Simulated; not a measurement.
# Ba2LaNbO6, LDA +U: a self-consistent calculation at fixed positions

Program: an electronic-structure code (development build), plane waves with its own PAW datasets. The cell is strained, with displaced atoms. It was generated, and needn't be a real material.

## Input

Lengths are in Å, energies in eV and positions fractional. Keys for the starting density, mixing and convergence are left out.

```yaml
crystal:
  lattice:
    - [1.834816, 3.248105, 4.85297]
    - [1.654824, -2.860998, 4.678382]
    - [3.513847, -0.037929, -4.774216]
  atoms:
    - { symbol: Ba, position: [0.252559, 0.263552, 0.774584] }
    - { symbol: Ba, position: [0.713343, 0.738825, 0.216839] }
    - { symbol: La, position: [0.00591, 0.992291, 0.987427] }
    - { symbol: Nb, position: [0.487417, 0.507538, 0.496179] }
    - { symbol: O, position: [0.296502, 0.264006, 0.353298] }
    - { symbol: O, position: [0.714237, 0.704163, 0.651049] }
    - { symbol: O, position: [0.268916, 0.753834, 0.72862] }
    - { symbol: O, position: [0.263272, 0.694284, 0.265267] }
    - { symbol: O, position: [0.723797, 0.237917, 0.268653] }
    - { symbol: O, position: [0.766119, 0.25481, 0.696765] }
kpoints:
  mp_grid: { grid: [4, 4, 4], shift: [0.5, 0.5, 0.0] }
magnetization:
  spin_polarized: true
scf:
  occupations: { method: fermi_dirac }
hamiltonian:
  pseudopotentials: { kind: paw }
  xc: lda
  hubbard:
    projectors: all-electron-ortho-atomic
    sites:
      - { species: Nb, l: d, u_eff: 2.76 }
      - { species: O, l: p, u_eff: 0.0 }
    v: [{ species: [Nb, O], l: [d, p], v: 1.23, r_cut: 2.145 }]
basis:
  ecutwfc: 420
```

## Result

- Free energy: -25422.4505 eV per cell, -2542.2451 eV per atom (its zero depends on the PAW datasets)
- Energy extrapolated to zero smearing: -25422.4505 eV per cell
- Valence electrons: 80
- k-points at the start of the run: 32
- Spin: collinear, with every site's spin moment under 0.01 μB

Electrons near each atom are the smooth valence density's integral over a sphere (radii in Å: Ba 1.40, La 1.40, Nb 1.40, O 0.95). The spheres may overlap, only waves up to 11 Å⁻¹ are summed, and the values aren't ionic charges.

| Atom | Electrons |
|---|---|
| Ba 1 | 7.38 |
| Ba 2 | 7.37 |
| La 3 | 8.42 |
| Nb 4 | 13.12 |
| O 5 | 5.75 |
| O 6 | 5.77 |
| O 7 | 5.75 |
| O 8 | 5.81 |
| O 9 | 5.68 |
| O 10 | 5.70 |

Long-wave Fourier components of the smooth valence density, as its integral over the cell times exp(-iG·r), in electrons:

| h k l | d, Å | Re | Im |
|---|---|---|---|
| 1 0 0 | 5.144 | -8.37 | -1.10 |
| 0 0 1 | 4.939 | -10.5 | 0.20 |
| 1 1 -1 | 4.763 | -8.01 | -0.27 |
| 0 1 0 | 4.758 | -6.91 | 0.16 |
| 1 0 -1 | 4.279 | 13.9 | -3.71 |
| 1 1 0 | 4.220 | 15.7 | -0.14 |
| 0 1 -1 | 4.216 | 14.4 | 0.42 |
| 1 0 1 | 3.116 | 12.5 | 2.21 |
| 2 1 -1 | 3.050 | 8.72 | -0.76 |
| 1 -1 0 | 3.047 | 9.07 | 2.40 |
| 1 1 -2 | 2.962 | 7.84 | 1.19 |
| 0 1 1 | 2.961 | 10.6 | 2.11 |
| 1 2 -1 | 2.864 | 8.70 | -1.76 |
| 2 1 0 | 2.638 | 3.57 | -0.46 |

This state isn't known to be the ground state.
